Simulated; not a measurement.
# Rh4Si4WCu2S4, a composed functional: a self-consistent calculation at fixed positions

Program: an electronic-structure code (development build), plane waves with its own PAW datasets. The cell is a stack of two films. It was generated, and needn't be a real material.

## Input

Lengths are in Å, energies in eV and positions fractional. Keys for the starting density, mixing and convergence are left out.

```yaml
crystal:
  lattice:
    - [6.852046, 0.006804, -0.016938]
    - [1.912668, 4.717113, -0.007904]
    - [-0.022472, -0.006118, 9.06082]
  atoms:
    - { symbol: Rh, position: [0.056236, 0.746376, 0.145251] }
    - { symbol: Rh, position: [0.430494, 0.816229, 0.209284] }
    - { symbol: Rh, position: [0.081579, 0.240607, 0.331514] }
    - { symbol: Rh, position: [0.700748, 0.209837, 0.258075] }
    - { symbol: Si, position: [0.782058, 0.660188, 0.326853] }
    - { symbol: Si, position: [0.716576, 0.911886, 0.03889] }
    - { symbol: Si, position: [0.322119, 0.373565, 0.138651] }
    - { symbol: Si, position: [0.958493, 0.317528, 0.048296] }
    - { symbol: W, position: [0.207644, 0.355753, 0.836808] }
    - { symbol: Cu, position: [0.43997, 0.253915, 0.587762] }
    - { symbol: Cu, position: [0.192105, 0.873487, 0.854679] }
    - { symbol: S, position: [0.921121, 0.744904, 0.913576] }
    - { symbol: S, position: [0.742095, 0.864201, 0.490843] }
    - { symbol: S, position: [0.133391, 0.177645, 0.653728] }
    - { symbol: S, position: [0.475308, 0.462473, 0.775074] }
kpoints:
  mp_grid: { grid: [3, 4, 2], shift: [0.5, 0.0, 0.5] }
magnetization:
  spin_polarized: false
scf:
  occupations: { method: gaussian, width: 0.1155 }
  lower_state_search: "off"
hamiltonian:
  pseudopotentials: { kind: paw }
  xc: { exchange: { rpbe: 0.81, slater: 0.19 }, correlation: pbe }
basis:
  ecutwfc: 420
```

## Result

- Free energy: -55150.9003 eV per cell, -3676.7267 eV per atom (its zero depends on the PAW datasets)
- Energy extrapolated to zero smearing: -55150.8700 eV per cell
- Valence electrons: 160
- k-points at the start of the run: 12
- Spin: not polarised

Electrons near each atom are the smooth valence density's integral over a sphere (radii in Å: Rh 1.40, Si 1.40, W 1.40, Cu 1.40, S 1.32). The spheres may overlap, only waves up to 11 Å⁻¹ are summed, and the values aren't ionic charges.

| Atom | Electrons |
|---|---|
| Rh 1 | 16.76 |
| Rh 2 | 16.11 |
| Rh 3 | 16.14 |
| Rh 4 | 16.17 |
| Si 5 | 4.40 |
| Si 6 | 4.27 |
| Si 7 | 3.73 |
| Si 8 | 3.27 |
| W 9 | 13.18 |
| Cu 10 | 18.68 |
| Cu 11 | 18.85 |
| S 12 | 6.21 |
| S 13 | 5.68 |
| S 14 | 5.73 |
| S 15 | 5.70 |

Long-wave Fourier components of the smooth valence density, as its integral over the cell times exp(-iG·r), in electrons:

| h k l | d, Å | Re | Im |
|---|---|---|---|
| 0 0 1 | 9.061 | 11.7 | -18.4 |
| 1 0 0 | 6.347 | 6.08 | -32.5 |
| 1 0 -1 | 5.209 | -6.82 | -6.59 |
| 1 0 1 | 5.189 | 46.5 | -18.1 |
| 1 1 0 | 4.734 | 2.24 | 12.0 |
| 0 1 0 | 4.715 | 12.9 | -11.6 |
| 0 0 2 | 4.530 | -34.9 | 2.31 |
| 1 1 -1 | 4.203 | 27.7 | 2.81 |
| 1 1 1 | 4.188 | 3.99 | -6.00 |
| 0 1 -1 | 4.185 | -4.82 | 40.8 |
| 0 1 1 | 4.180 | 7.03 | 29.1 |
| 1 0 -2 | 3.695 | -7.63 | -14.4 |
| 1 0 2 | 3.680 | 8.60 | 32.2 |
| 1 1 -2 | 3.280 | -40.8 | 11.1 |

This state isn't known to be the ground state.
